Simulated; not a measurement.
# Ga4S6, a composed functional: a self-consistent calculation at fixed positions

Program: an electronic-structure code (development build), plane waves with its own PAW datasets. The cell is a known structure type with other elements put in, at an estimated volume, with no exact symmetry. It was generated, and needn't be a real material.

## Input

Lengths are in Å, energies in eV and positions fractional. Keys for the starting density, mixing and convergence are left out.

```yaml
crystal:
  lattice:
    - [-0.03391073, 6.35201087, -0.04680691]
    - [5.54495673, -3.20545407, 0.06591214]
    - [3.57125177, 0.02470089, -5.88182597]
  atoms:
    - { symbol: Ga, position: [0.419074, 0.058127, 0.84739] }
    - { symbol: Ga, position: [0.680892, 0.11094, 0.360928] }
    - { symbol: Ga, position: [0.1247, 0.424039, 0.907513] }
    - { symbol: Ga, position: [0.237305, 0.428905, 0.38983] }
    - { symbol: S, position: [0.092876, 0.062513, 0.943764] }
    - { symbol: S, position: [0.846469, 0.91242, 0.544583] }
    - { symbol: S, position: [0.248344, 0.67083, 0.531901] }
    - { symbol: S, position: [0.445904, 0.650875, 0.009751] }
    - { symbol: S, position: [0.769108, 0.366892, 0.975178] }
    - { symbol: S, position: [0.545553, 0.379743, 0.481116] }
kpoints:
  mp_grid: { grid: [4, 4, 3], shift: [0.0, 0.0, 0.0] }
magnetization:
  spin_polarized: false
scf:
  occupations: { method: tetrahedron }
  lower_state_search: "off"
hamiltonian:
  pseudopotentials: { kind: paw }
  xc: { exchange: r2scan, correlation: pbesol }
basis:
  ecutwfc: 500
```

## Result

- Free energy: -20638.3331 eV per cell, -2063.8333 eV per atom (its zero depends on the PAW datasets)
- Valence electrons: 88
- k-points at the start of the run: 26
- Spin: not polarised

Electrons near each atom are the smooth valence density's integral over a sphere (radii in Å: Ga 1.40, S 1.32). The spheres may overlap, only waves up to 11 Å⁻¹ are summed, and the values aren't ionic charges.

| Atom | Electrons |
|---|---|
| Ga 1 | 12.15 |
| Ga 2 | 12.27 |
| Ga 3 | 12.87 |
| Ga 4 | 12.37 |
| S 5 | 5.57 |
| S 6 | 5.39 |
| S 7 | 5.60 |
| S 8 | 5.44 |
| S 9 | 5.50 |
| S 10 | 5.47 |

Long-wave Fourier components of the smooth valence density, as its integral over the cell times exp(-iG·r), in electrons:

| h k l | d, Å | Re | Im |
|---|---|---|---|
| 0 0 1 | 5.909 | -0.16 | 3.44 |
| 1 -1 0 | 5.320 | -11.8 | 18.2 |
| 1 0 0 | 5.239 | -7.08 | -13.3 |
| 0 1 1 | 5.236 | -2.92 | 2.29 |
| 0 1 0 | 4.747 | -3.73 | -18.7 |
| 1 0 1 | 4.661 | 14.1 | -5.10 |
| 1 -1 -1 | 4.638 | -14.4 | -4.43 |
| 1 -1 1 | 3.504 | 6.00 | -6.94 |
| 1 0 -1 | 3.447 | -4.13 | -7.92 |
| 0 1 2 | 3.413 | 9.33 | 0.47 |
| 1 -2 -1 | 3.201 | 3.23 | -23.4 |
| 2 -1 0 | 3.176 | 19.7 | 6.13 |
| 1 1 1 | 3.172 | 1.57 | -32.3 |
| 0 1 -1 | 3.021 | 2.04 | -4.78 |

This state isn't known to be the ground state.
